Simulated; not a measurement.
# SnIr, PBE: a self-consistent calculation at fixed positions

Program: an electronic-structure code (development build), plane waves with its own PAW datasets. The system is an isolated atom, molecule or cluster in a periodic box.

## Input

Lengths are in Å, energies in eV and positions fractional. Keys for the starting density, mixing and convergence are left out.

```yaml
crystal:
  lattice:
    - [8.346715, 0.0, 0.0]
    - [0.0, 7.759397, 0.0]
    - [0.0, 0.0, 7.603422]
  atoms:
    - { symbol: Sn, position: [0.318098, 0.346637, 0.022152] }
    - { symbol: Ir, position: [0.601005, 0.108861, 0.047029] }
kpoints:
  mp_grid: { grid: [1, 1, 1], shift: [0.0, 0.0, 0.0] }
magnetization:
  spin_polarized: false
scf:
  occupations: { method: fermi_dirac }
  lower_state_search: "off"
hamiltonian:
  pseudopotentials: { kind: paw }
  xc: pbe
basis:
  ecutwfc: 420
```

## Result

- Free energy: -17951.7263 eV per cell, -8975.8632 eV per atom (its zero depends on the PAW datasets)
- Energy extrapolated to zero smearing: -17951.5903 eV per cell
- Valence electrons: 31
- k-points at the start of the run: 1
- Spin: not polarised

Electrons near each atom are the smooth valence density's integral over a sphere (radii in Å: Sn 1.40, Ir 1.40). The spheres may overlap, only waves up to 11 Å⁻¹ are summed, and the values aren't ionic charges.

| Atom | Electrons |
|---|---|
| Sn 1 | 11.91 |
| Ir 2 | 15.39 |

Long-wave Fourier components of the smooth valence density, as its integral over the cell times exp(-iG·r), in electrons:

| h k l | d, Å | Re | Im |
|---|---|---|---|
| 1 0 0 | 8.347 | -18.2 | -2.03 |
| 0 1 0 | 7.759 | 5.08 | -20.2 |
| 0 0 1 | 7.603 | 27.2 | -6.27 |
| 1 1 0 | 5.683 | -9.53 | 23.9 |
| 1 -1 0 | 5.683 | -3.42 | 1.01 |
| 1 0 1 | 5.621 | -14.9 | 1.88 |
| 1 0 -1 | 5.621 | -17.0 | -6.29 |
| 0 1 1 | 5.431 | 0.18 | -20.3 |
| 0 1 -1 | 5.431 | 8.08 | -15.6 |
| 1 1 1 | 4.552 | -3.57 | 23.0 |
| 1 1 -1 | 4.552 | -13.5 | 19.6 |
| 1 -1 1 | 4.552 | -2.53 | 3.45 |
| 1 -1 -1 | 4.552 | -2.50 | -1.40 |
| 2 0 0 | 4.173 | -2.61 | -4.53 |

This state isn't known to be the ground state.
